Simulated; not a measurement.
# Se4Te2, r2SCAN: a self-consistent calculation at fixed positions

Program: an electronic-structure code (development build), plane waves with its own PAW datasets. The cell is a known structure type with other elements put in, at an estimated volume. It was generated, and needn't be a real material.

## Input

Lengths are in Å, energies in eV and positions fractional. Keys for the starting density, mixing and convergence are left out.

```yaml
crystal:
  lattice:
    - [1.773484, 3.071762, 0.0]
    - [-1.773484, 3.071762, 0.0]
    - [0.0, 0.0, 13.916021]
  atoms:
    - { symbol: Se, position: [0.3333, 0.3334, 0.625] }
    - { symbol: Se, position: [0.6666, 0.6667, 0.125] }
    - { symbol: Se, position: [0.3333, 0.3334, 0.875] }
    - { symbol: Se, position: [0.6667, 0.6667, 0.375] }
    - { symbol: Te, position: [0.3333, 0.3334, 0.25] }
    - { symbol: Te, position: [0.6666, 0.6667, 0.75] }
kpoints:
  mp_grid: { grid: [6, 6, 2], shift: [0.0, 0.0, 0.0] }
magnetization:
  spin_polarized: false
scf:
  occupations: { method: gaussian, width: 0.0606 }
  lower_state_search: "off"
hamiltonian:
  pseudopotentials: { kind: paw }
  xc: r2scan
basis:
  ecutwfc: 500
```

## Result

- Free energy: -35899.3799 eV per cell, -5983.2300 eV per atom (its zero depends on the PAW datasets)
- Energy extrapolated to zero smearing: -35899.3782 eV per cell
- Valence electrons: 96
- k-points at the start of the run: 40
- Spin: not polarised

Electrons near each atom are the smooth valence density's integral over a sphere (radii in Å: Se 1.40, Te 1.40). The spheres may overlap, only waves up to 11 Å⁻¹ are summed, and the values aren't ionic charges.

| Atom | Electrons |
|---|---|
| Se 1 | 15.06 |
| Se 2 | 15.06 |
| Se 3 | 15.06 |
| Se 4 | 15.06 |
| Te 5 | 14.12 |
| Te 6 | 14.12 |

Long-wave Fourier components of the smooth valence density, as its integral over the cell times exp(-iG·r), in electrons:

| h k l | d, Å | Re | Im |
|---|---|---|---|
| 0 0 2 | 6.958 | -28.1 | 0.00 |
| 0 0 4 | 3.479 | -26.7 | 0.00 |
| 0 1 0 | 3.072 | -31.7 | 0.01 |
| 1 0 0 | 3.072 | -31.7 | -0.01 |
| 1 1 0 | 3.072 | -31.6 | 0.00 |
| 0 1 1 | 3.000 | 10.6 | 0.00 |
| 0 1 -1 | 3.000 | -10.6 | 0.00 |
| 1 0 1 | 3.000 | 10.6 | 0.00 |
| 1 0 -1 | 3.000 | -10.6 | 0.00 |
| 1 1 1 | 3.000 | -10.6 | 0.00 |
| 1 1 -1 | 3.000 | 10.6 | -0.01 |
| 0 1 2 | 2.810 | 8.93 | 0.00 |
| 0 1 -2 | 2.810 | 8.93 | 0.00 |
| 1 0 2 | 2.810 | 8.93 | 0.01 |

This state isn't known to be the ground state.
